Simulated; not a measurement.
# Fe2O2Cl2, a composed functional: a self-consistent calculation at fixed positions

Program: an electronic-structure code (development build), plane waves with its own PAW datasets. The cell matches entry 1010309 of the Crystallography Open Database, at 1.044 times its volume per atom.

## Input

Lengths are in Å, energies in eV and positions fractional. Keys for the starting density, mixing and convergence are left out.

```yaml
crystal:
  lattice:
    - [3.8045469, 0.0, 0.0]
    - [0.0, 8.06563942, 0.0]
    - [0.0, 0.0, 3.34800127]
  atoms:
    - { symbol: Fe, position: [0.0, 0.097, 0.5], spin: 4.0 }
    - { symbol: Fe, position: [0.5, 0.903, 0.0], spin: 4.0 }
    - { symbol: O, position: [0.0, 0.917, 0.0] }
    - { symbol: O, position: [0.5, 0.083, 0.5] }
    - { symbol: Cl, position: [0.0, 0.305, 0.0] }
    - { symbol: Cl, position: [0.5, 0.695, 0.5] }
kpoints:
  mp_grid: { grid: [3, 1, 3], shift: [0, 0, 0] }
magnetization:
  spin_polarized: true
scf:
  occupations: { method: cold, width: 0.0143 }
hamiltonian:
  pseudopotentials: { kind: paw }
  xc: { exchange: pbe, correlation: pbe, exx: { coeff: 0.422 } }
basis:
  ecutwfc: 420
```

## Result

The hybrid ran on the mesh above. Its free energy and density were then corrected to a 5×3×5 mesh, by adding the change that a PBE run showed between the two meshes.

- Free energy: -12258.3057 eV per cell, -2043.0510 eV per atom (its zero depends on the PAW datasets)
- Valence electrons: 58
- k-points at the start of the run: 4
- Spin: collinear
- Total spin moment of the cell: about 10.3 μB

Electrons near each atom are the smooth valence density's integral over a sphere (radii in Å: Fe 1.40, O 0.95, Cl 1.28). The spheres may overlap, only waves up to 11 Å⁻¹ are summed, and the values aren't ionic charges. The spin moments are the program's own, from other spheres that don't overlap.

| Atom | Electrons | Spin moment, μB |
|---|---|---|
| Fe 1 | 15.56 | 4.05 |
| Fe 2 | 15.56 | 4.05 |
| O 3 | 5.81 | 0.37 |
| O 4 | 5.81 | 0.37 |
| Cl 5 | 6.29 | 0.19 |
| Cl 6 | 6.29 | 0.19 |

Long-wave Fourier components of the smooth valence density, as its integral over the cell times exp(-iG·r), in electrons:

| h k l | d, Å | Re | Im |
|---|---|---|---|
| 0 1 0 | 8.066 | 30.1 | 0.00 |
| 0 2 0 | 4.033 | 6.42 | 0.00 |
| 1 1 0 | 3.441 | 0.00 | -16.4 |
| 1 -1 0 | 3.441 | 0.00 | 16.4 |
| 0 1 1 | 3.092 | 0.00 | 10.5 |
| 0 1 -1 | 3.092 | 0.00 | 10.5 |
| 1 2 0 | 2.767 | 0.00 | -8.68 |
| 1 -2 0 | 2.767 | 0.00 | 8.68 |
| 0 3 0 | 2.688 | -0.26 | 0.00 |
| 0 2 1 | 2.576 | 0.00 | 29.4 |
| 0 2 -1 | 2.576 | 0.00 | 29.4 |
| 1 0 1 | 2.513 | -6.72 | 0.00 |
| 1 0 -1 | 2.513 | -6.72 | 0.00 |
| 1 1 1 | 2.400 | -10.7 | 0.00 |

This state isn't known to be the ground state.
